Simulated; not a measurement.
# Sr3Be2O8, a composed functional: a self-consistent calculation at fixed positions

Program: an electronic-structure code (development build), plane waves with its own PAW datasets. The cell is a known structure type with other elements put in, at an estimated volume, with no exact symmetry. It was generated, and needn't be a real material.

## Input

Lengths are in Å, energies in eV and positions fractional. Keys for the starting density, mixing and convergence are left out.

```yaml
crystal:
  lattice:
    - [2.73866119, 4.70751684, -0.07832983]
    - [-2.68697555, 4.6776771, -0.04011019]
    - [-0.06354393, -3.2112661, 6.61946381]
  atoms:
    - { symbol: Sr, position: [0.016281, 0.986478, 0.017953] }
    - { symbol: Sr, position: [0.209068, 0.233493, 0.604382] }
    - { symbol: Sr, position: [0.800161, 0.806886, 0.38585] }
    - { symbol: Be, position: [0.376447, 0.393428, 0.204473] }
    - { symbol: Be, position: [0.596816, 0.589076, 0.785535] }
    - { symbol: O, position: [0.310849, 0.335819, 0.977831] }
    - { symbol: O, position: [0.691548, 0.663121, 0.012398] }
    - { symbol: O, position: [0.758086, 0.199661, 0.668346] }
    - { symbol: O, position: [0.736702, 0.733095, 0.700761] }
    - { symbol: O, position: [0.243037, 0.74014, 0.693864] }
    - { symbol: O, position: [0.267638, 0.762348, 0.326848] }
    - { symbol: O, position: [0.7872, 0.248249, 0.317081] }
    - { symbol: O, position: [0.244521, 0.3204, 0.339175] }
kpoints:
  mp_grid: { grid: [4, 4, 3], shift: [0.0, 0.0, 0.0] }
magnetization:
  spin_polarized: false
scf:
  occupations: { method: fermi_dirac }
  lower_state_search: "off"
hamiltonian:
  pseudopotentials: { kind: paw }
  xc: { exchange: r2scan, correlation: pbesol }
basis:
  ecutwfc: 500
```

## Result

- Free energy: -15433.1257 eV per cell, -1187.1635 eV per atom (its zero depends on the PAW datasets)
- Energy extrapolated to zero smearing: -15432.8089 eV per cell
- Valence electrons: 82
- k-points at the start of the run: 26
- Spin: not polarised

Electrons near each atom are the smooth valence density's integral over a sphere (radii in Å: Sr 1.40, Be 1.31, O 0.95). The spheres may overlap, only waves up to 11 Å⁻¹ are summed, and the values aren't ionic charges.

| Atom | Electrons |
|---|---|
| Sr 1 | 8.00 |
| Sr 2 | 8.17 |
| Sr 3 | 8.14 |
| Be 4 | 4.05 |
| Be 5 | 4.40 |
| O 6 | 5.60 |
| O 7 | 5.60 |
| O 8 | 5.50 |
| O 9 | 5.51 |
| O 10 | 5.54 |
| O 11 | 5.53 |
| O 12 | 5.51 |
| O 13 | 5.61 |

Long-wave Fourier components of the smooth valence density, as its integral over the cell times exp(-iG·r), in electrons:

| h k l | d, Å | Re | Im |
|---|---|---|---|
| 0 0 1 | 6.578 | -7.02 | -0.24 |
| 1 1 -1 | 4.590 | 0.28 | -0.23 |
| 1 0 0 | 4.564 | 5.90 | -1.07 |
| 0 1 0 | 4.548 | 1.41 | 0.77 |
| 1 0 -1 | 4.298 | 0.24 | 2.48 |
| 0 1 -1 | 4.226 | 0.61 | 2.26 |
| 1 1 0 | 4.196 | -0.07 | 2.60 |
| 1 1 -2 | 3.443 | -3.33 | 1.64 |
| 0 1 1 | 3.392 | -3.62 | 2.30 |
| 1 0 1 | 3.369 | -2.90 | -1.28 |
| 0 0 2 | 3.289 | -2.55 | 1.36 |
| 1 0 -2 | 3.065 | 1.60 | -1.26 |
| 0 1 -2 | 3.017 | 3.77 | -0.50 |
| 1 1 1 | 2.983 | 3.71 | -3.00 |

This state isn't known to be the ground state.
